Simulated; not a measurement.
# Te2Cd4As4O6, a composed functional: a self-consistent calculation at fixed positions

Program: an electronic-structure code (development build), plane waves with its own PAW datasets. The cell is a known structure type with other elements put in, at an estimated volume. It was generated, and needn't be a real material.

## Input

Lengths are in Å, energies in eV and positions fractional. Keys for the starting density, mixing and convergence are left out.

```yaml
crystal:
  lattice:
    - [6.310731, 0.0, 0.0]
    - [0.821641, 6.37858, 0.0]
    - [2.867613, 2.589253, 6.841446]
  atoms:
    - { symbol: Te, position: [0.22714, 0.23982, 0.75794] }
    - { symbol: Te, position: [0.77286, 0.76018, 0.24206] }
    - { symbol: Cd, position: [0.71739, 0.55894, 0.73304] }
    - { symbol: Cd, position: [0.28261, 0.44106, 0.26696] }
    - { symbol: Cd, position: [0.27495, 0.82169, 0.53835] }
    - { symbol: Cd, position: [0.72505, 0.17831, 0.46165] }
    - { symbol: As, position: [0.14839, 0.07679, 0.24609] }
    - { symbol: As, position: [0.85161, 0.92321, 0.75391] }
    - { symbol: As, position: [0.69513, 0.30414, 0.08531] }
    - { symbol: As, position: [0.30487, 0.69586, 0.91469] }
    - { symbol: O, position: [0.5112, 0.3359, 0.7027] }
    - { symbol: O, position: [0.4888, 0.6641, 0.2973] }
    - { symbol: O, position: [0.3342, 0.1641, 0.5339] }
    - { symbol: O, position: [0.6658, 0.8359, 0.4661] }
    - { symbol: O, position: [0.0931, 0.5028, 0.6465] }
    - { symbol: O, position: [0.9069, 0.4972, 0.3535] }
kpoints:
  mp_grid: { grid: [3, 3, 3], shift: [0.0, 0.0, 0.0] }
magnetization:
  spin_polarized: false
scf:
  occupations: { method: fermi_dirac }
  lower_state_search: "off"
hamiltonian:
  pseudopotentials: { kind: paw }
  xc: { exchange: { rpbe: 0.46, rpw86: 0.54 }, correlation: lyp }
basis:
  ecutwfc: 420
```

## Result

- Free energy: -70062.1380 eV per cell, -4378.8836 eV per atom (its zero depends on the PAW datasets)
- Energy extrapolated to zero smearing: -70062.0039 eV per cell
- Valence electrons: 208
- k-points at the start of the run: 14
- Spin: not polarised

Electrons near each atom are the smooth valence density's integral over a sphere (radii in Å: Te 1.40, Cd 1.40, As 1.40, O 0.95). The spheres may overlap, only waves up to 11 Å⁻¹ are summed, and the values aren't ionic charges.

| Atom | Electrons |
|---|---|
| Te 1 | 15.01 |
| Te 2 | 15.01 |
| Cd 3 | 18.88 |
| Cd 4 | 18.88 |
| Cd 5 | 18.86 |
| Cd 6 | 18.86 |
| As 7 | 13.87 |
| As 8 | 13.87 |
| As 9 | 13.87 |
| As 10 | 13.87 |
| O 11 | 5.81 |
| O 12 | 5.81 |
| O 13 | 5.80 |
| O 14 | 5.80 |
| O 15 | 5.80 |
| O 16 | 5.80 |

Long-wave Fourier components of the smooth valence density, as its integral over the cell times exp(-iG·r), in electrons:

| h k l | d, Å | Re | Im |
|---|---|---|---|
| 0 0 1 | 6.841 | -35.0 | 0.00 |
| 0 1 0 | 5.966 | -12.4 | 0.00 |
| 1 0 0 | 5.875 | -9.54 | 0.00 |
| 0 1 1 | 5.580 | -23.1 | 0.00 |
| 1 0 1 | 5.490 | -0.08 | 0.00 |
| 1 1 1 | 4.741 | 12.9 | 0.00 |
| 1 -1 0 | 4.207 | 13.8 | 0.00 |
| 1 1 0 | 4.165 | 13.1 | 0.00 |
| 0 1 -1 | 3.869 | -5.85 | 0.00 |
| 1 0 -1 | 3.849 | 4.74 | 0.00 |
| 1 1 2 | 3.674 | 38.6 | 0.00 |
| 1 -1 -1 | 3.588 | -2.60 | 0.00 |
| 1 -1 1 | 3.579 | 26.3 | 0.00 |
| 0 1 2 | 3.561 | 15.5 | 0.00 |

This state isn't known to be the ground state.
